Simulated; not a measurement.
# GeAs, a composed functional: a self-consistent calculation at fixed positions

Program: an electronic-structure code (development build), plane waves with its own PAW datasets. The cell is a known structure type with other elements put in, at an estimated volume. It was generated, and needn't be a real material.

## Input

Lengths are in Å, energies in eV and positions fractional. Keys for the starting density, mixing and convergence are left out.

```yaml
crystal:
  lattice:
    - [0.0, 2.721006, 2.721006]
    - [2.721006, 0.0, 2.721006]
    - [2.721006, 2.721006, 0.0]
  atoms:
    - { symbol: Ge, position: [0.0, 0.0, 0.0] }
    - { symbol: As, position: [0.5, 0.5, 0.5] }
kpoints:
  mp_grid: { grid: [4, 4, 4], shift: [0, 0, 0] }
magnetization:
  spin_polarized: false
scf:
  occupations: { method: fermi_dirac }
hamiltonian:
  pseudopotentials: { kind: paw }
  xc:
    exchange: pbe
    correlation: pbe
    exx: { coeff: 0.397, omega: 0.134 }
basis:
  ecutwfc: 420
```

## Result

The hybrid ran on the mesh above. Its free energy and density were then corrected to a 6×6×6 mesh, by adding the change that a PBE run showed between the two meshes.

- Free energy: -9153.9520 eV per cell, -4576.9760 eV per atom (its zero depends on the PAW datasets)
- Valence electrons: 29
- k-points at the start of the run: 8
- Spin: not polarised

Electrons near each atom are the smooth valence density's integral over a sphere (radii in Å: Ge 1.40, As 1.40). The spheres may overlap, only waves up to 11 Å⁻¹ are summed, and the values aren't ionic charges.

| Atom | Electrons |
|---|---|
| Ge 1 | 12.71 |
| As 2 | 14.07 |

Long-wave Fourier components of the smooth valence density, as the integral over the cell of the density times exp(-iG·r), in electrons:

| h k l | d, Å | Re | Im |
|---|---|---|---|
| 0 0 1 | 3.142 | -0.49 | 0.00 |
| 0 1 0 | 3.142 | -0.49 | 0.00 |
| 1 0 0 | 3.142 | -0.49 | 0.00 |
| 1 1 1 | 3.142 | -0.49 | 0.00 |
| 0 1 1 | 2.721 | 18.4 | 0.00 |
| 1 0 1 | 2.721 | 18.4 | 0.00 |
| 1 1 0 | 2.721 | 18.4 | 0.00 |
| 0 1 -1 | 1.924 | 13.9 | 0.00 |
| 1 0 -1 | 1.924 | 13.9 | 0.00 |
| 1 1 2 | 1.924 | 13.9 | 0.00 |
| 1 2 1 | 1.924 | 13.9 | 0.00 |
| 1 -1 0 | 1.924 | 13.9 | 0.00 |
| 2 1 1 | 1.924 | 13.9 | 0.00 |
| 0 1 2 | 1.641 | 0.46 | 0.00 |

This state isn't known to be the ground state.
